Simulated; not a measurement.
# H7Br8, a composed functional: a self-consistent calculation at fixed positions

Program: an electronic-structure code (development build), plane waves with its own PAW datasets. The cell is a crystal's, with a point defect. It was generated, and needn't be a real material.

## Input

Lengths are in Å, energies in eV and positions fractional. Keys for the starting density, mixing and convergence are left out.

```yaml
crystal:
  lattice:
    - [-3.730014, 5.468549, 4.272631]
    - [4.328068, -5.346979, 4.065984]
    - [3.756952, 5.367027, -4.110661]
  atoms:
    - { symbol: H, position: [0.221738, 0.49182, 0.913903] }
    - { symbol: H, position: [0.418203, 0.000899, 0.242397] }
    - { symbol: H, position: [0.771087, 0.502043, 0.058081] }
    - { symbol: H, position: [0.425743, 0.500464, 0.277675] }
    - { symbol: H, position: [0.760041, 0.982847, 0.418178] }
    - { symbol: H, position: [0.553414, 0.489247, 0.730434] }
    - { symbol: H, position: [0.225299, 0.011766, 0.579652] }
    - { symbol: Br, position: [0.23147, 0.496921, 0.732218] }
    - { symbol: Br, position: [0.248368, 0.010925, 0.247416] }
    - { symbol: Br, position: [0.753129, 0.505682, 0.275435] }
    - { symbol: Br, position: [0.779125, 0.989609, 0.76648] }
    - { symbol: Br, position: [0.253599, 0.524142, 0.287404] }
    - { symbol: Br, position: [0.746297, 0.967267, 0.204913] }
    - { symbol: Br, position: [0.760864, 0.478591, 0.724257] }
    - { symbol: Br, position: [0.252429, 0.033618, 0.784097] }
kpoints:
  mp_grid: { grid: [3, 3, 3], shift: [0.0, 0.5, 0.0] }
magnetization:
  spin_polarized: false
scf:
  occupations: { method: cold, width: 0.2088 }
  lower_state_search: "off"
hamiltonian:
  pseudopotentials: { kind: paw }
  xc: { exchange: { pbe: 0.67, b88: 0.33 }, correlation: pbe }
basis:
  ecutwfc: 420
```

## Result

- Free energy: -22408.5095 eV per cell, -1493.9006 eV per atom (its zero depends on the PAW datasets)
- Energy extrapolated to zero smearing: -22408.5341 eV per cell
- Valence electrons: 63
- k-points at the start of the run: 14
- Spin: not polarised

Electrons near each atom are the smooth valence density's integral over a sphere (radii in Å: H 0.66, Br 1.40). The spheres may overlap, only waves up to 11 Å⁻¹ are summed, and the values aren't ionic charges.

| Atom | Electrons |
|---|---|
| H 1 | 0.69 |
| H 2 | 0.74 |
| H 3 | 0.52 |
| H 4 | 0.67 |
| H 5 | 0.57 |
| H 6 | 0.52 |
| H 7 | 0.63 |
| Br 8 | 6.18 |
| Br 9 | 6.24 |
| Br 10 | 5.99 |
| Br 11 | 5.80 |
| Br 12 | 6.17 |
| Br 13 | 6.07 |
| Br 14 | 5.98 |
| Br 15 | 6.07 |

Long-wave Fourier components of the smooth valence density, as its integral over the cell times exp(-iG·r), in electrons:

| h k l | d, Å | Re | Im |
|---|---|---|---|
| 1 0 0 | 6.704 | 0.09 | -0.53 |
| 0 1 -1 | 6.516 | 0.95 | 0.99 |
| 0 0 1 | 6.479 | -0.46 | -0.56 |
| 1 -1 0 | 6.461 | 2.60 | -0.36 |
| 0 1 0 | 5.999 | -0.85 | 0.09 |
| 1 0 -1 | 5.616 | -0.15 | -1.67 |
| 1 -1 1 | 5.416 | 0.15 | 1.26 |
| 1 1 -1 | 4.170 | -0.61 | -0.16 |
| 1 0 1 | 4.068 | 0.50 | 3.04 |
| 1 -1 -1 | 4.034 | 0.34 | -0.17 |
| 1 -2 1 | 3.974 | 0.38 | 2.91 |
| 2 -1 0 | 3.933 | -0.18 | 1.93 |
| 0 1 -2 | 3.864 | 0.51 | 1.06 |
| 1 1 0 | 3.624 | -0.83 | -0.25 |

This state isn't known to be the ground state.
